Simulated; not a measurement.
# Y2O4Cu2, r2SCAN: a self-consistent calculation at fixed positions

Program: an electronic-structure code (development build), plane waves with its own PAW datasets. The cell is a slab in vacuum. It was generated, and needn't be a real material.

## Input

Lengths are in Å, energies in eV and positions fractional. Keys for the starting density, mixing and convergence are left out.

```yaml
crystal:
  lattice:
    - [3.459332, 0.0, 0.0]
    - [1.744952, 3.071413, 0.0]
    - [0.0, 0.0, 26.59115861]
  atoms:
    - { symbol: "Y", position: [0.966435, 0.954638, 0.63492736] }
    - { symbol: "Y", position: [0.009472, 0.957614, 0.42603717] }
    - { symbol: O, position: [0.267751, 0.212877, 0.68034488] }
    - { symbol: O, position: [0.668808, 0.597791, 0.46167459] }
    - { symbol: O, position: [0.323999, 0.240725, 0.39327647] }
    - { symbol: O, position: [0.630169, 0.545436, 0.60263676] }
    - { symbol: Cu, position: [0.351683, 0.354949, 0.31965512], spin: 1.0 }
    - { symbol: Cu, position: [0.636338, 0.624634, 0.53195545], spin: 1.0 }
kpoints:
  mp_grid: { grid: [6, 6, 1], shift: [0.0, 0.0, 0.0] }
magnetization:
  spin_polarized: true
scf:
  occupations: { method: methfessel_paxton, width: 0.195 }
hamiltonian:
  pseudopotentials: { kind: paw }
  xc: r2scan
efield:
  axis: 3
  dipole_correction: true
basis:
  ecutwfc: 500
```

## Result

- Free energy: -23261.6062 eV per cell, -2907.7008 eV per atom (its zero depends on the PAW datasets)
- Energy extrapolated to zero smearing: -23261.6050 eV per cell
- Valence electrons: 84
- k-points at the start of the run: 20
- Spin: collinear
- Total spin moment of the cell: about 0.4 μB

Electrons near each atom are the smooth valence density's integral over a sphere (radii in Å: Y 1.40, O 0.95, Cu 1.40). The spheres may overlap, only waves up to 11 Å⁻¹ are summed, and the values aren't ionic charges. The spin moments are the program's own, from other spheres that don't overlap.

| Atom | Electrons | Spin moment, μB |
|---|---|---|
| Y 1 | 9.24 | 0.00 |
| Y 2 | 9.26 | 0.00 |
| O 3 | 5.56 | 0.44 |
| O 4 | 5.79 | 0.00 |
| O 5 | 5.80 | -0.01 |
| O 6 | 5.82 | 0.03 |
| Cu 7 | 18.09 | -0.03 |
| Cu 8 | 18.75 | 0.01 |

Long-wave Fourier components of the smooth valence density, as its integral over the cell times exp(-iG·r), in electrons:

| h k l | d, Å | Re | Im |
|---|---|---|---|
| 0 0 1 | 26.591 | -61.2 | -6.19 |
| 0 0 2 | 13.296 | 14.6 | 3.36 |
| 0 0 3 | 8.864 | 14.8 | 5.59 |
| 0 0 4 | 6.648 | -9.89 | -9.48 |
| 0 0 5 | 5.318 | -9.41 | 3.42 |
| 0 0 6 | 4.432 | 14.0 | 4.30 |
| 0 0 7 | 3.799 | 1.07 | -1.66 |
| 0 0 8 | 3.324 | -15.7 | -12.5 |
| 0 1 0 | 3.071 | -15.9 | -3.41 |
| 0 1 1 | 3.051 | 0.43 | 0.99 |
| 0 1 -1 | 3.051 | 24.5 | -12.2 |
| 1 1 0 | 3.021 | -2.20 | -4.31 |
| 1 0 0 | 3.008 | -15.7 | -1.13 |
| 1 1 1 | 3.001 | 16.1 | 16.6 |

This state isn't known to be the ground state.
